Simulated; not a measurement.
# CsF6Cr, r2SCAN +U: a self-consistent calculation at fixed positions

Program: an electronic-structure code (development build), plane waves with its own PAW datasets. The cell is a known structure type with other elements put in, at an estimated volume. It was generated, and needn't be a real material.

## Input

Lengths are in Å, energies in eV and positions fractional. Keys for the starting density, mixing and convergence are left out.

```yaml
crystal:
  lattice:
    - [3.95137493, 2.28132858, 2.73338107]
    - [-3.95137493, 2.28132858, 2.73338107]
    - [0.0, -4.56265818, 2.73338107]
  atoms:
    - { symbol: Cs, position: [0.0, 0.0, 0.0] }
    - { symbol: F, position: [0.208, 0.5809, 0.3068] }
    - { symbol: F, position: [0.3068, 0.208, 0.5809] }
    - { symbol: F, position: [0.5809, 0.3068, 0.208] }
    - { symbol: F, position: [0.792, 0.4191, 0.6932] }
    - { symbol: F, position: [0.6932, 0.792, 0.4191] }
    - { symbol: F, position: [0.4191, 0.6932, 0.792] }
    - { symbol: Cr, position: [0.5, 0.5, 0.5], spin: 3.0 }
kpoints:
  mp_grid: { grid: [4, 4, 4], shift: [0.0, 0.0, 0.0] }
magnetization:
  spin_polarized: true
scf:
  occupations: { method: tetrahedron }
hamiltonian:
  pseudopotentials: { kind: paw }
  xc: r2scan
  hubbard:
    projectors: atomic
    sites: [{ species: Cr, l: d, u: 5.12, j: 0.56 }]
basis:
  ecutwfc: 500
```

## Result

- Free energy: -13925.7329 eV per cell, -1740.7166 eV per atom (its zero depends on the PAW datasets)
- Valence electrons: 65
- k-points at the start of the run: 14
- Spin: collinear
- Total spin moment of the cell: about 1.0 μB

Electrons near each atom are the smooth valence density's integral over a sphere (radii in Å: Cs 1.40, F 0.96, Cr 1.40). The spheres may overlap, only waves up to 11 Å⁻¹ are summed, and the values aren't ionic charges. The spin moments are the program's own, from other spheres that don't overlap.

| Atom | Electrons | Spin moment, μB |
|---|---|---|
| Cs 1 | 6.68 | 0.00 |
| F 2 | 6.64 | -0.14 |
| F 3 | 6.64 | -0.14 |
| F 4 | 6.64 | -0.14 |
| F 5 | 6.64 | -0.14 |
| F 6 | 6.64 | -0.14 |
| F 7 | 6.64 | -0.14 |
| Cr 8 | 14.33 | 1.58 |

Eigenvalues of the Hubbard occupation matrices (spin up; spin down):

- Cr 8 3d: 0.55 0.55 0.68 0.68 0.97; 0.19 0.22 0.22 0.47 0.47

Long-wave Fourier components of the smooth valence density, as the integral over the cell of the density times exp(-iG·r), in electrons:

| h k l | d, Å | Re | Im |
|---|---|---|---|
| 0 1 0 | 5.254 | -18.1 | 0.00 |
| 1 0 0 | 5.254 | -18.1 | 0.00 |
| 0 0 1 | 5.254 | -18.1 | 0.00 |
| 0 1 -1 | 3.951 | 14.6 | 0.00 |
| 1 0 -1 | 3.951 | 14.6 | 0.00 |
| 1 -1 0 | 3.951 | 14.6 | 0.00 |
| 1 1 0 | 3.517 | 13.8 | 0.00 |
| 0 1 1 | 3.517 | 13.8 | 0.00 |
| 1 0 1 | 3.517 | 13.8 | 0.00 |
| 1 1 -1 | 3.158 | -11.6 | 0.00 |
| 1 -1 -1 | 3.158 | -11.6 | 0.00 |
| 1 -1 1 | 3.158 | -11.6 | 0.00 |
| 1 1 1 | 2.733 | 19.5 | 0.00 |
| 0 2 0 | 2.627 | -0.65 | 0.00 |

This state isn't known to be the ground state.
